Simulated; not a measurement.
# Mn2Ge2O6, r2SCAN: a self-consistent calculation at fixed positions

Program: an electronic-structure code (development build), plane waves with its own PAW datasets. The cell is strained, with displaced atoms. It was generated, and needn't be a real material.

## Input

Lengths are in Å, energies in eV and positions fractional. Keys for the starting density, mixing and convergence are left out.

```yaml
crystal:
  lattice:
    - [5.124118, -0.072409, -0.187645]
    - [-2.624768, 4.340717, 0.109336]
    - [-2.761621, 1.488098, 5.022679]
  atoms:
    - { symbol: Mn, position: [0.340234, 0.619526, 0.075893] }
    - { symbol: Mn, position: [0.595006, 0.39371, 0.89447] }
    - { symbol: Ge, position: [0.135843, 0.845659, 0.454949] }
    - { symbol: Ge, position: [0.81711, 0.13923, 0.543971] }
    - { symbol: O, position: [0.60105, 0.76666, 0.774683] }
    - { symbol: O, position: [0.195486, 0.034243, 0.711071] }
    - { symbol: O, position: [0.972573, 0.458245, 0.71799] }
    - { symbol: O, position: [0.41364, 0.196141, 0.266123] }
    - { symbol: O, position: [0.769976, 0.909818, 0.319112] }
    - { symbol: O, position: [0.025352, 0.533406, 0.295982] }
kpoints:
  mp_grid: { grid: [5, 5, 4], shift: [0.5, 0.0, 0.5] }
magnetization:
  spin_polarized: false
scf:
  occupations: { method: gaussian, width: 0.0457 }
  lower_state_search: "off"
hamiltonian:
  pseudopotentials: { kind: paw }
  xc: r2scan
basis:
  ecutwfc: 500
```

## Result

- Free energy: -19819.3353 eV per cell, -1981.9335 eV per atom (its zero depends on the PAW datasets)
- Energy extrapolated to zero smearing: -19819.3288 eV per cell
- Valence electrons: 94
- k-points at the start of the run: 50
- Spin: not polarised

Electrons near each atom are the smooth valence density's integral over a sphere (radii in Å: Mn 1.40, Ge 1.40, O 0.95). The spheres may overlap, only waves up to 11 Å⁻¹ are summed, and the values aren't ionic charges.

| Atom | Electrons |
|---|---|
| Mn 1 | 14.25 |
| Mn 2 | 14.95 |
| Ge 3 | 14.30 |
| Ge 4 | 14.04 |
| O 5 | 5.86 |
| O 6 | 5.74 |
| O 7 | 5.74 |
| O 8 | 5.75 |
| O 9 | 5.79 |
| O 10 | 5.72 |

Long-wave Fourier components of the smooth valence density, as its integral over the cell times exp(-iG·r), in electrons:

| h k l | d, Å | Re | Im |
|---|---|---|---|
| 0 0 1 | 4.914 | -7.01 | 2.29 |
| 1 -1 -1 | 4.341 | 4.34 | -1.05 |
| 0 1 0 | 4.125 | -3.44 | 3.10 |
| 1 0 0 | 4.100 | -0.61 | -0.93 |
| 1 0 -1 | 3.841 | -16.0 | -3.07 |
| 0 1 1 | 3.725 | -18.6 | -0.66 |
| 1 -1 0 | 3.703 | -6.40 | -1.13 |
| 1 -1 -2 | 2.936 | -27.5 | -2.12 |
| 0 1 -1 | 2.792 | -31.3 | 2.56 |
| 1 0 1 | 2.731 | -32.5 | -6.54 |
| 2 -1 -1 | 2.556 | 26.1 | 10.3 |
| 1 -2 -1 | 2.533 | 23.1 | 5.28 |
| 1 0 -2 | 2.509 | 9.28 | 1.77 |
| 1 1 0 | 2.472 | 20.6 | 5.24 |

This state isn't known to be the ground state.
